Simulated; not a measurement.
# NF3, a composed functional: a self-consistent calculation at fixed positions

Program: an electronic-structure code (development build), plane waves with its own PAW datasets. The system is an isolated atom, molecule or cluster in a periodic box.

## Input

Lengths are in Å, energies in eV and positions fractional. Keys for the starting density, mixing and convergence are left out.

```yaml
crystal:
  lattice:
    - [13.184851, 0.0, 0.0]
    - [0.0, 13.41168, 0.0]
    - [0.0, 0.0, 12.231714]
  atoms:
    - { symbol: "N", position: [0.516904129, 0.516168336, 0.532276958] }
    - { symbol: F, position: [0.566088811, 0.573427463, 0.467723042] }
    - { symbol: F, position: [0.565977397, 0.426572537, 0.523013091] }
    - { symbol: F, position: [0.433911189, 0.495208015, 0.480796107] }
kpoints:
  mp_grid: { grid: [1, 1, 1], shift: [0, 0, 0] }
magnetization:
  spin_polarized: false
scf:
  occupations: { method: gaussian, width: 0.0131 }
hamiltonian:
  pseudopotentials: { kind: paw }
  xc:
    exchange: pbe
    correlation: pbe
    exx: { coeff: 0.465, omega: 0.31 }
basis:
  ecutwfc: 420
```

## Result

- Free energy: -2800.5147 eV per cell, -700.1287 eV per atom (its zero depends on the PAW datasets)
- Valence electrons: 26
- k-points at the start of the run: 1
- Spin: not polarised

Electrons near each atom are the smooth valence density's integral over a sphere (radii in Å: N 1.02, F 0.96). The spheres may overlap, only waves up to 11 Å⁻¹ are summed, and the values aren't ionic charges.

| Atom | Electrons |
|---|---|
| N 1 | 6.27 |
| F 2 | 6.99 |
| F 3 | 6.87 |
| F 4 | 6.97 |

Long-wave Fourier components of the smooth valence density, as its integral over the cell times exp(-iG·r), in electrons:

| h k l | d, Å | Re | Im |
|---|---|---|---|
| 0 1 0 | 13.412 | -24.1 | 0.25 |
| 1 0 0 | 13.185 | -23.8 | 3.30 |
| 0 0 1 | 12.232 | -25.1 | -0.24 |
| 1 1 0 | 9.402 | 21.9 | -2.93 |
| 1 -1 0 | 9.402 | 22.1 | -2.41 |
| 0 1 1 | 9.037 | 24.2 | 0.01 |
| 0 1 -1 | 9.037 | 22.3 | -0.41 |
| 1 0 1 | 8.967 | 22.6 | -3.02 |
| 1 0 -1 | 8.967 | 23.2 | -3.31 |
| 1 1 1 | 7.454 | -21.7 | 3.05 |
| 1 1 -1 | 7.454 | -20.6 | 2.46 |
| 1 -1 1 | 7.454 | -20.2 | 1.80 |
| 1 -1 -1 | 7.454 | -22.5 | 2.88 |
| 0 2 0 | 6.706 | 18.9 | -0.46 |

This state isn't known to be the ground state.
